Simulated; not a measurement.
# N6Cd2, r2SCAN: a self-consistent calculation at fixed positions

Program: an electronic-structure code (development build), plane waves with its own PAW datasets. The cell is a crystal's, with a point defect. It was generated, and needn't be a real material.

## Input

Lengths are in Å, energies in eV and positions fractional. Keys for the starting density, mixing and convergence are left out.

```yaml
crystal:
  lattice:
    - [0.045875, 0.041961, 5.989134]
    - [4.746048, -3.405497, 3.007581]
    - [4.462102, 3.069295, -2.933703]
  atoms:
    - { symbol: "N", position: [0.460529, 0.985391, 0.445143] }
    - { symbol: "N", position: [0.943037, 0.058584, 0.449924] }
    - { symbol: "N", position: [0.567382, 0.491531, 0.059522] }
    - { symbol: Cd, position: [0.969484, 0.497418, 0.990184] }
    - { symbol: Cd, position: [0.463563, 0.044236, 0.000245] }
    - { symbol: "N", position: [0.582002, 0.438256, 0.522081] }
    - { symbol: "N", position: [0.025986, 0.528154, 0.521864] }
    - { symbol: "N", position: [0.941178, 0.023433, 0.957461] }
kpoints:
  mp_grid: { grid: [4, 3, 4], shift: [0.0, 0.0, 0.0] }
magnetization:
  spin_polarized: false
scf:
  occupations: { method: fermi_dirac }
  lower_state_search: "off"
hamiltonian:
  pseudopotentials: { kind: paw }
  xc: r2scan
total_charge: 1
basis:
  ecutwfc: 500
```

## Result

- Free energy: -18810.1978 eV per cell, -2351.2747 eV per atom (its zero depends on the PAW datasets)
- Energy extrapolated to zero smearing: -18809.9893 eV per cell
- Valence electrons: 69
- k-points at the start of the run: 26
- Spin: not polarised

Electrons near each atom are the smooth valence density's integral over a sphere (radii in Å: N 1.02, Cd 1.40). The spheres may overlap, only waves up to 11 Å⁻¹ are summed, and the values aren't ionic charges.

| Atom | Electrons |
|---|---|
| N 1 | 3.99 |
| N 2 | 3.94 |
| N 3 | 4.01 |
| Cd 4 | 18.23 |
| Cd 5 | 18.23 |
| N 6 | 3.94 |
| N 7 | 3.98 |
| N 8 | 4.00 |

Long-wave Fourier components of the smooth valence density, as its integral over the cell times exp(-iG·r), in electrons:

| h k l | d, Å | Re | Im |
|---|---|---|---|
| 0 1 0 | 5.501 | -0.62 | -7.96 |
| 0 0 1 | 5.134 | 25.4 | -1.03 |
| 1 1 0 | 5.055 | -24.8 | -3.84 |
| 1 0 -1 | 4.979 | -0.01 | -3.08 |
| 0 1 1 | 4.594 | -0.34 | -5.86 |
| 1 0 0 | 4.439 | 0.55 | 4.27 |
| 1 1 -1 | 4.372 | -23.6 | -1.37 |
| 1 2 0 | 3.269 | 0.28 | 3.89 |
| 1 -1 -1 | 3.254 | -18.4 | -7.13 |
| 0 1 -1 | 3.252 | -0.15 | -1.51 |
| 1 1 1 | 3.134 | -22.4 | -3.20 |
| 1 0 -2 | 3.075 | 0.70 | -2.19 |
| 2 1 -1 | 2.994 | 0.15 | -3.25 |
| 0 2 1 | 2.853 | 19.5 | -7.17 |

This state isn't known to be the ground state.
